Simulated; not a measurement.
# O8Ca2Ge2Li4, BLYP: a self-consistent calculation at fixed positions

Program: an electronic-structure code (development build), plane waves with its own PAW datasets. The cell is a slab in vacuum. It was generated, and needn't be a real material.

## Input

Lengths are in Å, energies in eV and positions fractional. Keys for the starting density, mixing and convergence are left out.

```yaml
crystal:
  lattice:
    - [5.008231, 0.0, 0.0]
    - [-2.230435, -4.453717, 0.0]
    - [0.0, 0.0, 24.87893782]
  atoms:
    - { symbol: O, position: [0.283772, 0.1055, 0.43886711] }
    - { symbol: O, position: [0.676208, 0.738708, 0.60441999] }
    - { symbol: O, position: [0.708751, 0.691695, 0.48947434] }
    - { symbol: O, position: [0.086751, 0.313467, 0.65834554] }
    - { symbol: O, position: [0.728056, 0.845278, 0.3730823] }
    - { symbol: O, position: [0.135963, 0.503593, 0.5389227] }
    - { symbol: O, position: [0.069337, 0.523198, 0.38988471] }
    - { symbol: O, position: [0.453479, 0.146901, 0.55759706] }
    - { symbol: Ca, position: [0.814292, 0.207701, 0.46486227] }
    - { symbol: Ca, position: [0.208082, 0.829548, 0.62818295] }
    - { symbol: Ge, position: [0.10583, 0.872631, 0.38120574] }
    - { symbol: Ge, position: [0.501967, 0.523773, 0.54844203] }
    - { symbol: Li, position: [0.774131, 0.223114, 0.34165446] }
    - { symbol: Li, position: [0.153046, 0.856726, 0.50710902] }
    - { symbol: Li, position: [0.454445, 0.536583, 0.42171321] }
    - { symbol: Li, position: [0.83365, 0.153084, 0.58502715] }
kpoints:
  mp_grid: { grid: [4, 4, 1], shift: [0.0, 0.0, 0.0] }
magnetization:
  spin_polarized: false
scf:
  occupations: { method: fermi_dirac, width: 0.0898 }
  lower_state_search: "off"
hamiltonian:
  pseudopotentials: { kind: paw }
  xc: blyp
efield:
  axis: 3
  dipole_correction: true
basis:
  ecutwfc: 420
```

## Result

- Free energy: -17641.8742 eV per cell, -1102.6171 eV per atom (its zero depends on the PAW datasets)
- Energy extrapolated to zero smearing: -17641.7348 eV per cell
- Valence electrons: 108
- k-points at the start of the run: 10
- Spin: not polarised

Electrons near each atom are the smooth valence density's integral over a sphere (radii in Å: O 0.95, Ca 1.40, Ge 1.40, Li 1.40). The spheres may overlap, only waves up to 11 Å⁻¹ are summed, and the values aren't ionic charges.

| Atom | Electrons |
|---|---|
| O 1 | 5.70 |
| O 2 | 5.73 |
| O 3 | 5.75 |
| O 4 | 5.36 |
| O 5 | 5.65 |
| O 6 | 5.74 |
| O 7 | 5.80 |
| O 8 | 5.75 |
| Ca 9 | 8.44 |
| Ca 10 | 8.38 |
| Ge 11 | 14.29 |
| Ge 12 | 14.82 |
| Li 13 | 2.97 |
| Li 14 | 3.63 |
| Li 15 | 3.49 |
| Li 16 | 3.44 |

Long-wave Fourier components of the smooth valence density, as its integral over the cell times exp(-iG·r), in electrons:

| h k l | d, Å | Re | Im |
|---|---|---|---|
| 0 0 1 | 24.879 | -89.4 | -1.00 |
| 0 0 2 | 12.440 | 45.0 | 1.39 |
| 0 0 3 | 8.293 | -0.43 | 0.15 |
| 0 0 4 | 6.220 | -22.9 | -4.74 |
| 0 0 5 | 4.976 | 20.7 | 11.4 |
| 1 0 0 | 4.478 | 5.18 | -6.13 |
| 0 1 0 | 4.454 | -1.69 | 10.7 |
| 1 0 1 | 4.407 | 3.44 | -4.25 |
| 1 0 -1 | 4.407 | -4.26 | 11.5 |
| 0 1 1 | 4.384 | 6.98 | -15.6 |
| 0 1 -1 | 4.384 | -0.10 | -0.24 |
| 1 -1 0 | 4.249 | 6.76 | -2.24 |
| 1 0 2 | 4.213 | -13.3 | 16.9 |
| 1 0 -2 | 4.213 | -6.50 | -12.6 |

This state isn't known to be the ground state.
